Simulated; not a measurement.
# CsHgF3, r2SCANh: a self-consistent calculation at fixed positions

Program: an electronic-structure code (development build), plane waves with its own PAW datasets. The cell is strained, with displaced atoms. It was generated, and needn't be a real material.

## Input

Lengths are in Å, energies in eV and positions fractional. Keys for the starting density, mixing and convergence are left out.

```yaml
crystal:
  lattice:
    - [4.49815, -0.029746, -0.052617]
    - [-0.029746, 4.574502, -0.012023]
    - [-0.052617, -0.012023, 4.395304]
  atoms:
    - { symbol: Cs, position: [0.999739, 0.013121, 0.963366] }
    - { symbol: Hg, position: [0.515062, 0.493664, 0.508967] }
    - { symbol: F, position: [0.993896, 0.488666, 0.458099] }
    - { symbol: F, position: [0.487605, 0.038797, 0.54103] }
    - { symbol: F, position: [0.526226, 0.488806, 0.985496] }
kpoints:
  mp_grid: { grid: [2, 2, 3], shift: [0, 0, 0] }
magnetization:
  spin_polarized: false
scf:
  occupations: { method: fermi_dirac }
hamiltonian:
  pseudopotentials: { kind: paw }
  xc: r2scanh
basis:
  ecutwfc: 500
```

## Result

The hybrid ran on the mesh above. Its free energy and density were then corrected to a 4×4×4 mesh, by adding the change that an r2SCAN run showed between the two meshes.

- Free energy: -21943.2868 eV per cell, -4388.6574 eV per atom (its zero depends on the PAW datasets)
- Valence electrons: 50
- k-points at the start of the run: 8
- Spin: not polarised

Electrons near each atom are the smooth valence density's integral over a sphere (radii in Å: Cs 1.40, Hg 1.40, F 0.96). The spheres may overlap, only waves up to 11 Å⁻¹ are summed, and the values aren't ionic charges.

| Atom | Electrons |
|---|---|
| Cs 1 | 6.70 |
| Hg 2 | 18.55 |
| F 3 | 6.72 |
| F 4 | 6.74 |
| F 5 | 6.74 |

Long-wave Fourier components of the smooth valence density, as the integral over the cell of the density times exp(-iG·r), in electrons:

| h k l | d, Å | Re | Im |
|---|---|---|---|
| 0 1 0 | 4.574 | -17.1 | -3.52 |
| 1 0 0 | 4.497 | -16.7 | 2.29 |
| 0 0 1 | 4.394 | -16.5 | 2.60 |
| 1 -1 0 | 3.228 | 10.9 | -4.43 |
| 1 1 0 | 3.186 | 10.7 | -1.22 |
| 1 0 -1 | 3.181 | 10.6 | 3.35 |
| 0 1 -1 | 3.178 | 10.4 | -0.85 |
| 0 1 1 | 3.160 | 11.0 | 3.95 |
| 1 0 1 | 3.106 | 10.4 | -3.46 |
| 1 -1 -1 | 2.618 | 5.02 | 0.20 |
| 1 1 -1 | 2.605 | 6.03 | -1.88 |
| 1 -1 1 | 2.586 | 6.15 | 3.43 |
| 1 1 1 | 2.554 | 5.44 | 1.25 |
| 0 2 0 | 2.287 | 23.9 | -0.34 |

This state isn't known to be the ground state.
